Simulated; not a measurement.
# Zr2Mo4, revPBE: a self-consistent calculation at fixed positions

Program: an electronic-structure code (development build), plane waves with its own PAW datasets. The cell matches entry 4031681 of the Crystallography Open Database, at 0.994 times its volume per atom.

## Input

Lengths are in Å, energies in eV and positions fractional. Keys for the starting density, mixing and convergence are left out.

```yaml
crystal:
  lattice:
    - [0.0, 3.79749935, 3.79749935]
    - [3.79749935, 0.0, 3.79749935]
    - [3.79749935, 3.79749935, 0.0]
  atoms:
    - { symbol: Zr, position: [0.0, 0.0, 0.0] }
    - { symbol: Zr, position: [0.25, 0.25, 0.25] }
    - { symbol: Mo, position: [0.625, 0.625, 0.625] }
    - { symbol: Mo, position: [0.125, 0.625, 0.625] }
    - { symbol: Mo, position: [0.625, 0.625, 0.125] }
    - { symbol: Mo, position: [0.625, 0.125, 0.625] }
kpoints:
  mp_grid: { grid: [4, 4, 4], shift: [0.0, 0.0, 0.0] }
magnetization:
  spin_polarized: false
scf:
  occupations: { method: fermi_dirac, width: 0.0265 }
  lower_state_search: "off"
hamiltonian:
  pseudopotentials: { kind: paw }
  xc: revpbe
basis:
  ecutwfc: 420
```

## Result

- Free energy: -28222.3599 eV per cell, -4703.7266 eV per atom (its zero depends on the PAW datasets)
- Energy extrapolated to zero smearing: -28222.3598 eV per cell
- Valence electrons: 80
- k-points at the start of the run: 8
- Spin: not polarised

Electrons near each atom are the smooth valence density's integral over a sphere (radii in Å: Zr 1.40, Mo 1.40). The spheres may overlap, only waves up to 11 Å⁻¹ are summed, and the values aren't ionic charges.

| Atom | Electrons |
|---|---|
| Zr 1 | 9.98 |
| Zr 2 | 9.98 |
| Mo 3 | 12.85 |
| Mo 4 | 12.85 |
| Mo 5 | 12.85 |
| Mo 6 | 12.85 |

Long-wave Fourier components of the smooth valence density, as its integral over the cell times exp(-iG·r), in electrons:

| h k l | d, Å | Re | Im |
|---|---|---|---|
| 0 0 1 | 4.385 | -6.38 | 6.38 |
| 0 1 0 | 4.385 | -6.38 | 6.38 |
| 1 0 0 | 4.385 | -6.38 | 6.38 |
| 1 1 1 | 4.385 | -6.38 | -6.38 |
| 0 1 -1 | 2.685 | 10.2 | 0.00 |
| 1 0 -1 | 2.685 | 10.2 | 0.00 |
| 1 1 2 | 2.685 | 10.2 | 0.00 |
| 1 2 1 | 2.685 | 10.2 | 0.00 |
| 1 -1 0 | 2.685 | 10.2 | 0.00 |
| 2 1 1 | 2.685 | 10.2 | 0.00 |
| 1 2 2 | 2.290 | 11.7 | -11.7 |
| 2 1 2 | 2.290 | 11.7 | -11.7 |
| 2 2 1 | 2.290 | 11.7 | -11.7 |
| 0 1 2 | 2.290 | 11.7 | 11.7 |

This state isn't known to be the ground state.
